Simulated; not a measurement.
# SmPd2Ga2, a composed functional: a self-consistent calculation at fixed positions

Program: an electronic-structure code (development build), plane waves with its own PAW datasets. The cell matches entry 4312427 of the Crystallography Open Database, at 1.030 times its volume per atom.

## Input

Lengths are in Å, energies in eV and positions fractional. Keys for the starting density, mixing and convergence are left out.

```yaml
crystal:
  lattice:
    - [0.0, 4.259113, 0.0]
    - [4.259113, 0.0, 0.0]
    - [2.129557, 2.129557, -5.259]
  atoms:
    - { symbol: Sm, position: [0.0, 0.0, 0.0] }
    - { symbol: Pd, position: [0.75, 0.25, 0.5] }
    - { symbol: Pd, position: [0.25, 0.75, 0.5] }
    - { symbol: Ga, position: [0.3814, 0.3814, 0.2372] }
    - { symbol: Ga, position: [0.6186, 0.6186, 0.7628] }
kpoints:
  mp_grid: { grid: [5, 5, 4], shift: [0.5, 0.5, 0.5] }
magnetization:
  spin_polarized: false
scf:
  occupations: { method: fermi_dirac }
hamiltonian:
  pseudopotentials: { kind: paw }
  xc: { exchange: r2scan, correlation: pbesol }
basis:
  ecutwfc: 500
```

## Result

- Free energy: -29846.9428 eV per cell, -5969.3886 eV per atom (its zero depends on the PAW datasets)
- Energy extrapolated to zero smearing: -29846.8369 eV per cell
- Valence electrons: 78
- k-points at the start of the run: 50 (the crystal's symmetry wasn't imposed)
- Spin: not polarised

Electrons near each atom are the smooth valence density's integral over a sphere (radii in Å: Sm 1.40, Pd 1.40, Ga 1.40). The spheres may overlap, only waves up to 11 Å⁻¹ are summed, and the values aren't ionic charges.

| Atom | Electrons |
|---|---|
| Sm 1 | 13.63 |
| Pd 2 | 17.45 |
| Pd 3 | 17.45 |
| Ga 4 | 12.32 |
| Ga 5 | 12.32 |

Long-wave Fourier components of the smooth valence density, as its integral over the cell times exp(-iG·r), in electrons:

| h k l | d, Å | Re | Im |
|---|---|---|---|
| 0 0 1 | 5.259 | -16.6 | 0.00 |
| 0 1 1 | 3.948 | -4.44 | 0.00 |
| 1 0 1 | 3.948 | -4.44 | 0.00 |
| 0 1 0 | 3.948 | -4.44 | 0.00 |
| 1 0 0 | 3.948 | -4.45 | 0.00 |
| 1 -1 0 | 3.012 | 3.47 | 0.00 |
| 1 1 1 | 3.012 | 3.47 | 0.00 |
| 0 1 2 | 2.707 | 18.3 | 0.00 |
| 1 0 2 | 2.707 | 18.3 | 0.00 |
| 0 1 -1 | 2.707 | 18.3 | 0.00 |
| 1 0 -1 | 2.707 | 18.3 | 0.00 |
| 0 0 2 | 2.630 | 11.6 | 0.00 |
| 1 1 2 | 2.613 | 29.5 | 0.00 |
| 1 -1 1 | 2.613 | 29.5 | 0.00 |

This state isn't known to be the ground state.
